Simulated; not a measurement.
# Au, LDA with spin-orbit coupling: a self-consistent calculation at fixed positions

Program: an electronic-structure code (development build), plane waves with its own PAW datasets. The cell matches entry 9013037 of the Crystallography Open Database, at 0.977 times its volume per atom.

## Input

Lengths are in Å, energies in eV and positions fractional. Keys for the starting density, mixing and convergence are left out.

```yaml
crystal:
  lattice:
    - [0.0, 2.03260757, 2.03260757]
    - [2.03260757, 0.0, 2.03260757]
    - [2.03260757, 2.03260757, 0.0]
  atoms:
    - { symbol: Au, position: [0.0, 0.0, 0.0] }
kpoints:
  mp_grid: { grid: [8, 8, 8], shift: [0.0, 0.0, 0.0] }
magnetization:
  noncollinear: true
  spin_orbit: true
scf:
  occupations: { method: fermi_dirac, width: 0.0159 }
hamiltonian:
  pseudopotentials: { kind: paw_fr }
  xc: lda
basis:
  ecutwfc: 420
```

## Result

- Free energy: -12900.9375 eV per cell, -12900.9375 eV per atom (its zero depends on the PAW datasets)
- Energy extrapolated to zero smearing: -12900.9369 eV per cell
- Valence electrons: 19
- k-points at the start of the run: 29
- Spin: spinor wavefunctions, with every site's spin moment under 0.01 μB

Electrons near each atom are the smooth valence density's integral over a sphere (radii in Å: Au 1.40). The spheres may overlap, only waves up to 11 Å⁻¹ are summed, and the values aren't ionic charges.

| Atom | Electrons |
|---|---|
| Au 1 | 17.88 |

Long-wave Fourier components of the smooth valence density, as its integral over the cell times exp(-iG·r), in electrons:

| h k l | d, Å | Re | Im |
|---|---|---|---|
| 0 0 1 | 2.347 | 8.93 | 0.00 |
| 0 1 0 | 2.347 | 8.93 | 0.00 |
| 1 0 0 | 2.347 | 8.93 | 0.00 |
| 1 1 1 | 2.347 | 8.93 | 0.00 |
| 0 1 1 | 2.033 | 7.23 | 0.00 |
| 1 0 1 | 2.033 | 7.23 | 0.00 |
| 1 1 0 | 2.033 | 7.23 | 0.00 |
| 0 1 -1 | 1.437 | 3.33 | 0.00 |
| 1 0 -1 | 1.437 | 3.33 | 0.00 |
| 1 1 2 | 1.437 | 3.33 | 0.00 |
| 1 2 1 | 1.437 | 3.33 | 0.00 |
| 1 -1 0 | 1.437 | 3.33 | 0.00 |
| 2 1 1 | 1.437 | 3.33 | 0.00 |
| 0 1 2 | 1.226 | 1.87 | 0.00 |

This state isn't known to be the ground state.
